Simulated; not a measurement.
# PrS, HSE06: a self-consistent calculation at fixed positions

Program: an electronic-structure code (development build), plane waves with its own PAW datasets. The cell matches entry 1538167 of the Crystallography Open Database, at 1.011 times its volume per atom.

## Input

Lengths are in Å, energies in eV and positions fractional. Keys for the starting density, mixing and convergence are left out.

```yaml
crystal:
  lattice:
    - [0.0, 2.877182, 2.877182]
    - [2.877182, 0.0, 2.877182]
    - [2.877182, 2.877182, 0.0]
  atoms:
    - { symbol: Pr, position: [0.0, 0.0, 0.0] }
    - { symbol: S, position: [0.5, 0.5, 0.5] }
kpoints:
  mp_grid: { grid: [3, 3, 3], shift: [0, 0, 0] }
magnetization:
  spin_polarized: false
scf:
  occupations: { method: cold, width: 0.0129 }
hamiltonian:
  pseudopotentials: { kind: paw }
  xc: hse06
basis:
  ecutwfc: 420
```

## Result

The hybrid ran on the mesh above. Its free energy and density were then corrected to a 5×5×5 mesh, by adding the change that a PBE run showed between the two meshes.

- Free energy: -7843.0887 eV per cell, -3921.5443 eV per atom (its zero depends on the PAW datasets)
- Valence electrons: 19
- Spin: not polarised

Electrons near each atom are the smooth valence density's integral over a sphere (radii in Å: Pr 1.40, S 1.32). The spheres may overlap, only waves up to 11 Å⁻¹ are summed, and the values aren't ionic charges.

| Atom | Electrons |
|---|---|
| Pr 1 | 10.41 |
| S 2 | 5.48 |

Long-wave Fourier components of the smooth valence density, as its integral over the cell times exp(-iG·r), in electrons:

| h k l | d, Å | Re | Im |
|---|---|---|---|
| 0 0 1 | 3.322 | 3.24 | 0.00 |
| 0 1 0 | 3.322 | 3.24 | 0.00 |
| 1 0 0 | 3.322 | 3.24 | 0.00 |
| 1 1 1 | 3.322 | 3.24 | 0.00 |
| 0 1 1 | 2.877 | 7.67 | 0.00 |
| 1 0 1 | 2.877 | 7.74 | 0.00 |
| 1 1 0 | 2.877 | 7.67 | 0.00 |
| 0 1 -1 | 2.034 | 3.38 | 0.00 |
| 1 0 -1 | 2.034 | 3.32 | 0.00 |
| 1 1 2 | 2.034 | 3.38 | 0.00 |
| 1 2 1 | 2.034 | 3.32 | 0.00 |
| 1 -1 0 | 2.034 | 3.38 | 0.00 |
| 2 1 1 | 2.034 | 3.38 | 0.00 |
| 0 1 2 | 1.735 | 1.15 | 0.00 |

A later search on this cell and these settings reached a lower state, so the state above isn't the ground state.
